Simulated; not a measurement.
# ZnO, a composed functional: a self-consistent calculation at fixed positions

Program: an electronic-structure code (development build), plane waves with its own PAW datasets. The cell is a known structure type with other elements put in, then strained and with its atoms displaced. It was generated, and needn't be a real material.

## Input

Lengths are in Å, energies in eV and positions fractional. Keys for the starting density, mixing and convergence are left out.

```yaml
crystal:
  lattice:
    - [0.023518, 2.214821, 2.261108]
    - [2.273252, -0.009801, 2.294427]
    - [2.267365, 2.242253, -0.003914]
  atoms:
    - { symbol: Zn, position: [0.013511, 0.999576, 0.988581] }
    - { symbol: O, position: [0.498022, 0.530142, 0.50416] }
kpoints:
  mp_grid: { grid: [7, 7, 7], shift: [0.5, 0.5, 0.0] }
magnetization:
  spin_polarized: false
scf:
  occupations: { method: methfessel_paxton, width: 0.1307 }
  lower_state_search: "off"
hamiltonian:
  pseudopotentials: { kind: paw }
  xc: { exchange: { b88: 0.53, pbe: 0.47 }, correlation: pbe }
basis:
  ecutwfc: 420
```

## Result

- Free energy: -3891.8785 eV per cell, -1945.9393 eV per atom (its zero depends on the PAW datasets)
- Energy extrapolated to zero smearing: -3891.8785 eV per cell
- Valence electrons: 18
- k-points at the start of the run: 172
- Spin: not polarised

Electrons near each atom are the smooth valence density's integral over a sphere (radii in Å: Zn 1.40, O 0.95). The spheres may overlap, only waves up to 11 Å⁻¹ are summed, and the values aren't ionic charges.

| Atom | Electrons |
|---|---|
| Zn 1 | 11.15 |
| O 2 | 5.56 |

Long-wave Fourier components of the smooth valence density, as its integral over the cell times exp(-iG·r), in electrons:

| h k l | d, Å | Re | Im |
|---|---|---|---|
| 0 1 0 | 2.625 | 3.81 | 0.79 |
| 0 0 1 | 2.616 | 3.71 | 0.67 |
| 1 1 1 | 2.610 | 3.81 | 0.74 |
| 1 0 0 | 2.574 | 3.69 | -0.70 |
| 1 1 0 | 2.279 | 10.6 | -1.20 |
| 0 1 1 | 2.258 | 10.5 | -0.21 |
| 1 0 1 | 2.233 | 10.5 | -0.14 |
| 1 2 1 | 1.615 | 7.24 | -0.82 |
| 0 1 -1 | 1.609 | 7.32 | -0.70 |
| 1 1 2 | 1.594 | 7.21 | -0.13 |
| 1 0 -1 | 1.594 | 7.20 | -0.75 |
| 2 1 1 | 1.582 | 7.14 | -0.87 |
| 1 -1 0 | 1.582 | 7.13 | -0.07 |
| 1 2 0 | 1.381 | 3.15 | 0.15 |

This state isn't known to be the ground state.
